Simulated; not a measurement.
# Ni2As2, PBE +U: a self-consistent calculation at fixed positions

Program: an electronic-structure code (development build), plane waves with its own PAW datasets. The cell is a known structure type with other elements put in, at an estimated volume. It was generated, and needn't be a real material.

## Input

Lengths are in Å, energies in eV and positions fractional. Keys for the starting density, mixing and convergence are left out.

```yaml
crystal:
  lattice:
    - [4.99057969, 2.49528985, 2.49528985]
    - [2.49528985, 4.99057969, 2.49528985]
    - [2.49528985, 2.49528985, 4.99057969]
  atoms:
    - { symbol: Ni, position: [0.0, 0.0, 0.0], spin: 3.0 }
    - { symbol: Ni, position: [0.5, 0.5, 0.5], spin: 3.0 }
    - { symbol: As, position: [0.25, 0.25, 0.25] }
    - { symbol: As, position: [0.75, 0.75, 0.75] }
kpoints:
  mp_grid: { grid: [6, 6, 6], shift: [0.0, 0.0, 0.0] }
magnetization:
  spin_polarized: true
scf:
  occupations: { method: fermi_dirac }
hamiltonian:
  pseudopotentials: { kind: paw }
  xc: pbe
  hubbard:
    projectors: all-electron-ortho-atomic
    sites: [{ species: Ni, l: d, u_eff: 3.24 }]
basis:
  ecutwfc: 420
```

## Result

- Free energy: -21388.8527 eV per cell, -5347.2132 eV per atom (its zero depends on the PAW datasets)
- Energy extrapolated to zero smearing: -21388.8128 eV per cell
- Valence electrons: 66
- k-points at the start of the run: 32
- Spin: collinear, with every site's spin moment under 0.01 μB

Electrons near each atom are the smooth valence density's integral over a sphere (radii in Å: Ni 1.38, As 1.40). The spheres may overlap, only waves up to 11 Å⁻¹ are summed, and the values aren't ionic charges.

| Atom | Electrons |
|---|---|
| Ni 1 | 17.79 |
| Ni 2 | 17.79 |
| As 3 | 14.09 |
| As 4 | 14.09 |

Long-wave Fourier components of the smooth valence density, as the integral over the cell of the density times exp(-iG·r), in electrons:

| h k l | d, Å | Re | Im |
|---|---|---|---|
| 2 2 2 | 2.881 | 7.29 | 0.00 |
| 0 1 1 | 2.881 | 7.30 | 0.00 |
| 1 0 1 | 2.881 | 7.30 | 0.00 |
| 1 1 0 | 2.881 | 7.30 | 0.00 |
| 1 1 2 | 2.495 | 42.1 | 0.00 |
| 1 2 1 | 2.495 | 42.1 | 0.00 |
| 2 1 1 | 2.495 | 42.1 | 0.00 |
| 2 3 3 | 1.764 | 31.3 | 0.00 |
| 3 3 2 | 1.764 | 31.3 | 0.00 |
| 3 2 3 | 1.764 | 31.3 | 0.00 |
| 0 1 -1 | 1.764 | 31.3 | 0.00 |
| 1 0 -1 | 1.764 | 31.3 | 0.00 |
| 1 -1 0 | 1.764 | 31.3 | 0.00 |
| 3 3 4 | 1.505 | 5.54 | 0.00 |

This state isn't known to be the ground state.
